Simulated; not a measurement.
# Al8GeBe4, r2SCAN: a self-consistent calculation at fixed positions

Program: an electronic-structure code (development build), plane waves with its own PAW datasets. The cell is a known structure type with other elements put in, at an estimated volume. It was generated, and needn't be a real material.

## Input

Lengths are in Å, energies in eV and positions fractional. Keys for the starting density, mixing and convergence are left out.

```yaml
crystal:
  lattice:
    - [0.0, 0.0, 4.8859]
    - [4.260809, -4.260809, 2.44295]
    - [4.260809, 4.260809, -2.44295]
  atoms:
    - { symbol: Al, position: [0.0, 0.3435, 0.3435] }
    - { symbol: Al, position: [0.3435, 0.6565, 0.3435] }
    - { symbol: Al, position: [0.0, 0.6565, 0.6565] }
    - { symbol: Al, position: [0.6565, 0.3435, 0.6565] }
    - { symbol: Ge, position: [0.0, 0.0, 0.0] }
    - { symbol: Al, position: [0.5, 0.784, 0.784] }
    - { symbol: Al, position: [0.284, 0.216, 0.784] }
    - { symbol: Al, position: [0.5, 0.216, 0.216] }
    - { symbol: Al, position: [0.716, 0.784, 0.216] }
    - { symbol: Be, position: [0.5, 0.0, 0.5] }
    - { symbol: Be, position: [0.5, 0.5, 0.0] }
    - { symbol: Be, position: [0.0, 0.0, 0.5] }
    - { symbol: Be, position: [0.0, 0.5, 0.0] }
kpoints:
  mp_grid: { grid: [4, 3, 3], shift: [0.0, 0.5, 0.5] }
magnetization:
  spin_polarized: false
scf:
  occupations: { method: fermi_dirac }
  lower_state_search: "off"
hamiltonian:
  pseudopotentials: { kind: paw }
  xc: r2scan
basis:
  ecutwfc: 500
```

## Result

- Free energy: -8996.4900 eV per cell, -692.0377 eV per atom (its zero depends on the PAW datasets)
- Energy extrapolated to zero smearing: -8996.4004 eV per cell
- Valence electrons: 46
- k-points at the start of the run: 14
- Spin: not polarised

Electrons near each atom are the smooth valence density's integral over a sphere (radii in Å: Al 1.40, Ge 1.40, Be 1.31). The spheres may overlap, only waves up to 11 Å⁻¹ are summed, and the values aren't ionic charges.

| Atom | Electrons |
|---|---|
| Al 1 | 2.24 |
| Al 2 | 2.24 |
| Al 3 | 2.24 |
| Al 4 | 2.24 |
| Ge 5 | 12.72 |
| Al 6 | 2.40 |
| Al 7 | 2.40 |
| Al 8 | 2.40 |
| Al 9 | 2.40 |
| Be 10 | 2.03 |
| Be 11 | 2.03 |
| Be 12 | 2.03 |
| Be 13 | 2.03 |

Long-wave Fourier components of the smooth valence density, as its integral over the cell times exp(-iG·r), in electrons:

| h k l | d, Å | Re | Im |
|---|---|---|---|
| 0 0 1 | 6.026 | 9.72 | 0.00 |
| 0 1 0 | 6.026 | 9.72 | 0.00 |
| 0 1 1 | 4.261 | 8.80 | 0.00 |
| 0 1 -1 | 4.261 | 8.81 | 0.00 |
| 1 0 0 | 4.239 | 9.27 | 0.00 |
| 1 0 -1 | 4.239 | 9.29 | 0.00 |
| 1 1 0 | 4.239 | 9.29 | 0.00 |
| 1 1 -1 | 4.239 | 9.29 | 0.00 |
| 0 0 2 | 3.013 | 9.37 | 0.00 |
| 0 2 0 | 3.013 | 9.37 | 0.00 |
| 1 0 1 | 3.005 | 9.47 | 0.00 |
| 1 -1 0 | 3.005 | 9.47 | 0.00 |
| 1 -1 -1 | 3.005 | 9.45 | 0.00 |
| 1 0 -2 | 3.005 | 9.45 | 0.00 |

This state isn't known to be the ground state.
